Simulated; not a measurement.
# B2C4N2, a composed functional: a self-consistent calculation at fixed positions

Program: an electronic-structure code (development build), plane waves with its own PAW datasets. The cell is strained, with displaced atoms. It was generated, and needn't be a real material.

## Input

Lengths are in Å, energies in eV and positions fractional. Keys for the starting density, mixing and convergence are left out.

```yaml
crystal:
  lattice:
    - [2.449626, 0.003317, 0.000708]
    - [0.006566, 4.959944, -0.073367]
    - [0.001005, -0.052585, 3.498217]
  atoms:
    - { symbol: B, position: [0.48676, 0.982121, 0.092324] }
    - { symbol: B, position: [0.572614, 0.505369, 0.119167] }
    - { symbol: C, position: [0.993081, 0.980122, 0.856708] }
    - { symbol: C, position: [0.968823, 0.511326, 0.826331] }
    - { symbol: C, position: [0.962093, 0.242697, 0.687424] }
    - { symbol: C, position: [0.028807, 0.753778, 0.634703] }
    - { symbol: "N", position: [0.517347, 0.219385, 0.321559] }
    - { symbol: "N", position: [0.510961, 0.762642, 0.425186] }
kpoints:
  mp_grid: { grid: [7, 4, 5], shift: [0.0, 0.0, 0.5] }
magnetization:
  spin_polarized: false
scf:
  occupations: { method: fermi_dirac }
  lower_state_search: "off"
hamiltonian:
  pseudopotentials: { kind: paw }
  xc: { exchange: { rpbe: 0.52, b88: 0.48 }, correlation: pbe }
basis:
  ecutwfc: 420
```

## Result

- Free energy: -2086.2596 eV per cell, -260.7825 eV per atom (its zero depends on the PAW datasets)
- Energy extrapolated to zero smearing: -2086.2533 eV per cell
- Valence electrons: 32
- k-points at the start of the run: 71
- Spin: not polarised

Electrons near each atom are the smooth valence density's integral over a sphere (radii in Å: B 1.15, C 1.06, N 1.02). The spheres may overlap, only waves up to 11 Å⁻¹ are summed, and the values aren't ionic charges.

| Atom | Electrons |
|---|---|
| B 1 | 5.03 |
| B 2 | 4.15 |
| C 3 | 5.38 |
| C 4 | 5.15 |
| C 5 | 4.49 |
| C 6 | 5.54 |
| N 7 | 5.32 |
| N 8 | 5.70 |

Long-wave Fourier components of the smooth valence density, as the integral over the cell of the density times exp(-iG·r), in electrons:

| h k l | d, Å | Re | Im |
|---|---|---|---|
| 0 1 0 | 4.958 | 1.39 | 1.00 |
| 0 0 1 | 3.497 | -1.80 | 1.83 |
| 0 1 -1 | 2.899 | 1.34 | -0.98 |
| 0 1 1 | 2.818 | -1.38 | -2.25 |
| 0 2 0 | 2.479 | -2.87 | -0.29 |
| 1 0 0 | 2.450 | -0.15 | 1.39 |
| 1 1 0 | 2.199 | 0.00 | -0.35 |
| 1 -1 0 | 2.194 | -1.25 | -0.81 |
| 0 2 -1 | 2.051 | 7.53 | -2.05 |
| 1 0 1 | 2.007 | 2.27 | 8.14 |
| 1 0 -1 | 2.006 | 2.21 | -7.80 |
| 0 2 1 | 1.995 | 5.95 | 2.53 |
| 1 1 -1 | 1.872 | -0.57 | -0.26 |
| 1 -1 1 | 1.870 | -0.01 | -0.87 |

This state isn't known to be the ground state.
